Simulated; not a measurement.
# Al6Si6Na6Te2O4La4, a composed functional: a self-consistent calculation at fixed positions

Program: an electronic-structure code (development build), plane waves with its own PAW datasets. The cell is a stack of two films. It was generated, and needn't be a real material.

## Input

Lengths are in Å, energies in eV and positions fractional. Keys for the starting density, mixing and convergence are left out.

```yaml
crystal:
  lattice:
    - [4.007532, -0.029526, -0.038354]
    - [0.029526, -4.109429, -0.006597]
    - [-0.330798, 0.056893, 34.902479]
  atoms:
    - { symbol: Al, position: [0.904726, 0.875918, 0.192677] }
    - { symbol: Al, position: [0.833086, 0.898187, 0.38965] }
    - { symbol: Al, position: [0.889125, 0.836326, 0.598824] }
    - { symbol: Al, position: [0.415085, 0.365286, 0.186558] }
    - { symbol: Al, position: [0.365022, 0.345561, 0.397501] }
    - { symbol: Al, position: [0.366882, 0.380454, 0.598394] }
    - { symbol: Si, position: [0.879139, 0.389709, 0.020831] }
    - { symbol: Si, position: [0.851465, 0.412987, 0.229287] }
    - { symbol: Si, position: [0.838301, 0.373775, 0.432696] }
    - { symbol: Si, position: [0.389153, 0.825913, 0.14141] }
    - { symbol: Si, position: [0.385722, 0.801356, 0.348734] }
    - { symbol: Si, position: [0.301158, 0.847328, 0.553946] }
    - { symbol: Na, position: [0.891815, 0.340727, 0.109288] }
    - { symbol: Na, position: [0.883897, 0.373964, 0.314238] }
    - { symbol: Na, position: [0.866642, 0.343497, 0.523162] }
    - { symbol: Na, position: [0.374737, 0.898983, 0.05549] }
    - { symbol: Na, position: [0.325261, 0.916734, 0.258794] }
    - { symbol: Na, position: [0.368448, 0.8218, 0.469213] }
    - { symbol: Te, position: [0.858835, 0.615052, 0.663102] }
    - { symbol: Te, position: [0.326733, 0.08274, 0.839364] }
    - { symbol: O, position: [0.838717, 0.123265, 0.751919] }
    - { symbol: O, position: [0.350512, 0.564069, 0.930671] }
    - { symbol: O, position: [0.363383, 0.647964, 0.750575] }
    - { symbol: O, position: [0.879303, 0.149926, 0.928302] }
    - { symbol: La, position: [0.347887, 0.149589, 0.717534] }
    - { symbol: La, position: [0.810893, 0.585972, 0.897578] }
    - { symbol: La, position: [0.881451, 0.597188, 0.780671] }
    - { symbol: La, position: [0.340084, 0.133866, 0.961634] }
kpoints:
  mp_grid: { grid: [5, 5, 1], shift: [0.0, 0.0, 0.5] }
magnetization:
  spin_polarized: false
scf:
  occupations: { method: methfessel_paxton, width: 0.126 }
  lower_state_search: "off"
hamiltonian:
  pseudopotentials: { kind: paw }
  xc: { exchange: { rpw86: 0.72, rpbe: 0.28 }, correlation: pbe }
basis:
  ecutwfc: 420
```

## Result

- Free energy: -57625.1667 eV per cell, -2058.0417 eV per atom (its zero depends on the PAW datasets)
- Energy extrapolated to zero smearing: -57625.1702 eV per cell
- Valence electrons: 196
- k-points at the start of the run: 13
- Spin: not polarised

Electrons near each atom are the smooth valence density's integral over a sphere (radii in Å: Al 1.40, Si 1.40, Na 1.40, Te 1.40, O 0.95, La 1.40). The spheres may overlap, only waves up to 11 Å⁻¹ are summed, and the values aren't ionic charges.

| Atom | Electrons |
|---|---|
| Al 1 | 2.29 |
| Al 2 | 2.34 |
| Al 3 | 2.33 |
| Al 4 | 2.32 |
| Al 5 | 2.39 |
| Al 6 | 2.06 |
| Si 7 | 2.99 |
| Si 8 | 3.59 |
| Si 9 | 3.58 |
| Si 10 | 3.28 |
| Si 11 | 3.40 |
| Si 12 | 3.39 |
| Na 13 | 8.30 |
| Na 14 | 8.30 |
| Na 15 | 8.33 |
| Na 16 | 8.32 |
| Na 17 | 8.34 |
| Na 18 | 8.29 |
| Te 19 | 14.29 |
| Te 20 | 14.25 |
| O 21 | 5.79 |
| O 22 | 5.82 |
| O 23 | 5.78 |
| O 24 | 5.82 |
| La 25 | 8.36 |
| La 26 | 8.46 |
| La 27 | 8.45 |
| La 28 | 8.54 |

Long-wave Fourier components of the smooth valence density, as its integral over the cell times exp(-iG·r), in electrons:

| h k l | d, Å | Re | Im |
|---|---|---|---|
| 0 0 1 | 34.898 | 14.0 | 31.5 |
| 0 0 2 | 17.449 | -12.7 | 12.9 |
| 0 0 3 | 11.633 | -0.29 | -1.41 |
| 0 0 4 | 8.724 | 9.34 | 7.40 |
| 0 0 5 | 6.979 | -24.6 | 4.52 |
| 0 0 6 | 5.816 | -10.0 | 7.63 |
| 0 0 7 | 4.985 | -14.4 | 5.08 |
| 0 0 8 | 4.362 | -5.50 | -3.49 |
| 0 1 0 | 4.109 | -2.03 | -4.12 |
| 0 1 -1 | 4.082 | 12.0 | -6.93 |
| 0 1 1 | 4.080 | 8.64 | -13.8 |
| 1 0 0 | 4.007 | 4.52 | -3.67 |
| 0 1 -2 | 4.002 | -6.69 | -11.6 |
| 0 1 2 | 3.997 | 8.23 | 4.63 |

This state isn't known to be the ground state.
